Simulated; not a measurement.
# CeAu2In, LDA with spin-orbit coupling: a self-consistent calculation at fixed positions

Program: an electronic-structure code (development build), plane waves with its own PAW datasets. The cell is strained, with displaced atoms. It was generated, and needn't be a real material.

## Input

Lengths are in Å, energies in eV and positions fractional. Keys for the starting density, mixing and convergence are left out.

```yaml
crystal:
  lattice:
    - [-0.055153, 3.503463, 3.589612]
    - [3.528184, 0.002113, 3.532346]
    - [3.559338, 3.477351, -0.029041]
  atoms:
    - { symbol: Ce, position: [0.99857, 0.999801, 0.013253], spin: 1, spin_axis: [0.71528, 0.69881, -0.00584] }
    - { symbol: Au, position: [0.279149, 0.236538, 0.229077] }
    - { symbol: Au, position: [0.757829, 0.730304, 0.758167] }
    - { symbol: In, position: [0.488763, 0.503483, 0.508216] }
kpoints:
  mp_grid: { grid: [4, 5, 5], shift: [0.0, 0.0, 0.5] }
magnetization:
  noncollinear: true
  spin_orbit: true
scf:
  occupations: { method: gaussian, width: 0.1272 }
hamiltonian:
  pseudopotentials: { kind: paw_fr }
  xc: lda
basis:
  ecutwfc: 420
```

## Result

- Free energy: -37666.5860 eV per cell, -9416.6465 eV per atom (its zero depends on the PAW datasets)
- Energy extrapolated to zero smearing: -37666.5615 eV per cell
- Valence electrons: 63
- k-points at the start of the run: 100
- Spin: spinor wavefunctions
- Total spin moment of the cell: about (0.0, 0.0, 0.0) μB

Electrons near each atom are the smooth valence density's integral over a sphere (radii in Å: Ce 1.40, Au 1.40, In 1.40). The spheres may overlap, only waves up to 11 Å⁻¹ are summed, and the values aren't ionic charges. The spin moments are the program's own, under a smooth weight round each atom that overlaps its neighbours', so an atom can show some of a neighbour's spin and they needn't add up to the total.

| Atom | Electrons | Spin moment (x, y, z), μB |
|---|---|---|
| Ce 1 | 9.33 | -0.01, -0.01, 0.01 |
| Au 2 | 17.87 | 0.00, 0.00, 0.00 |
| Au 3 | 17.87 | 0.00, 0.00, 0.00 |
| In 4 | 11.46 | 0.00, 0.00, 0.00 |

Long-wave Fourier components of the smooth valence density, as its integral over the cell times exp(-iG·r), in electrons:

| h k l | d, Å | Re | Im |
|---|---|---|---|
| 1 0 0 | 4.146 | -4.44 | -0.37 |
| 0 0 1 | 4.105 | 0.09 | 0.01 |
| 1 1 1 | 4.062 | -2.73 | -0.48 |
| 0 1 0 | 4.059 | -3.14 | 0.15 |
| 1 1 0 | 3.575 | -12.2 | 0.80 |
| 0 1 1 | 3.571 | -11.9 | -4.98 |
| 1 0 1 | 3.489 | -12.1 | 1.74 |
| 1 0 -1 | 2.557 | 29.0 | -1.98 |
| 2 1 1 | 2.507 | 28.7 | -1.48 |
| 1 -1 0 | 2.504 | 28.2 | -3.64 |
| 1 2 1 | 2.496 | 28.5 | 2.18 |
| 1 1 2 | 2.487 | 28.3 | 0.49 |
| 0 1 -1 | 2.487 | 28.3 | 1.67 |
| 2 1 0 | 2.171 | -0.74 | -0.90 |

This state isn't known to be the ground state. An open f shell has many self-consistent states, and a run often ends in a higher one.
